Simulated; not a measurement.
# YKS2, PBE: a self-consistent calculation at fixed positions

Program: an electronic-structure code (development build), plane waves with its own PAW datasets. The cell matches entry 2105803 of the Crystallography Open Database, at 1.049 times its volume per atom.

## Input

Lengths are in Å, energies in eV and positions fractional. Keys for the starting density, mixing and convergence are left out.

```yaml
crystal:
  lattice:
    - [4.086283, 0.0, 0.0]
    - [-2.043142, 3.538827, 0.0]
    - [0.0, -2.359215, 7.411997]
  atoms:
    - { symbol: "Y", position: [0.5, 0.0, 0.5] }
    - { symbol: K, position: [0.0, 0.0, 0.0] }
    - { symbol: S, position: [0.23444, 0.46888, 0.70332] }
    - { symbol: S, position: [0.76556, 0.53112, 0.29668] }
kpoints:
  mp_grid: { grid: [5, 5, 3], shift: [0.0, 0.5, 0.0] }
magnetization:
  spin_polarized: false
scf:
  occupations: { method: fermi_dirac }
  lower_state_search: "off"
hamiltonian:
  pseudopotentials: { kind: paw }
  xc: pbe
basis:
  ecutwfc: 420
```

## Result

- Free energy: -7198.2341 eV per cell, -1799.5585 eV per atom (its zero depends on the PAW datasets)
- Energy extrapolated to zero smearing: -7198.2341 eV per cell
- Valence electrons: 32
- k-points at the start of the run: 24
- Spin: not polarised

Electrons near each atom are the smooth valence density's integral over a sphere (radii in Å: Y 1.40, K 1.40, S 1.32). The spheres may overlap, only waves up to 11 Å⁻¹ are summed, and the values aren't ionic charges.

| Atom | Electrons |
|---|---|
| Y 1 | 8.76 |
| K 2 | 7.85 |
| S 3 | 5.37 |
| S 4 | 5.37 |

Long-wave Fourier components of the smooth valence density, as its integral over the cell times exp(-iG·r), in electrons:

| h k l | d, Å | Re | Im |
|---|---|---|---|
| 0 0 1 | 7.412 | -4.57 | 0.00 |
| 0 0 2 | 3.706 | 6.26 | 0.00 |
| 1 -1 0 | 3.495 | 0.35 | 0.00 |
| 0 1 -1 | 3.495 | 0.35 | 0.00 |
| 1 0 0 | 3.495 | 0.35 | 0.00 |
| 0 1 0 | 3.372 | 5.10 | 0.00 |
| 1 0 -1 | 3.372 | 5.10 | 0.00 |
| 1 -1 1 | 3.372 | 5.10 | 0.00 |
| 0 1 -2 | 2.985 | 15.2 | 0.00 |
| 1 -1 -1 | 2.985 | 15.2 | 0.00 |
| 1 0 1 | 2.985 | 15.2 | 0.00 |
| 0 1 1 | 2.769 | 2.10 | 0.00 |
| 1 0 -2 | 2.769 | 2.10 | 0.00 |
| 1 -1 2 | 2.769 | 2.10 | 0.00 |

This state isn't known to be the ground state.
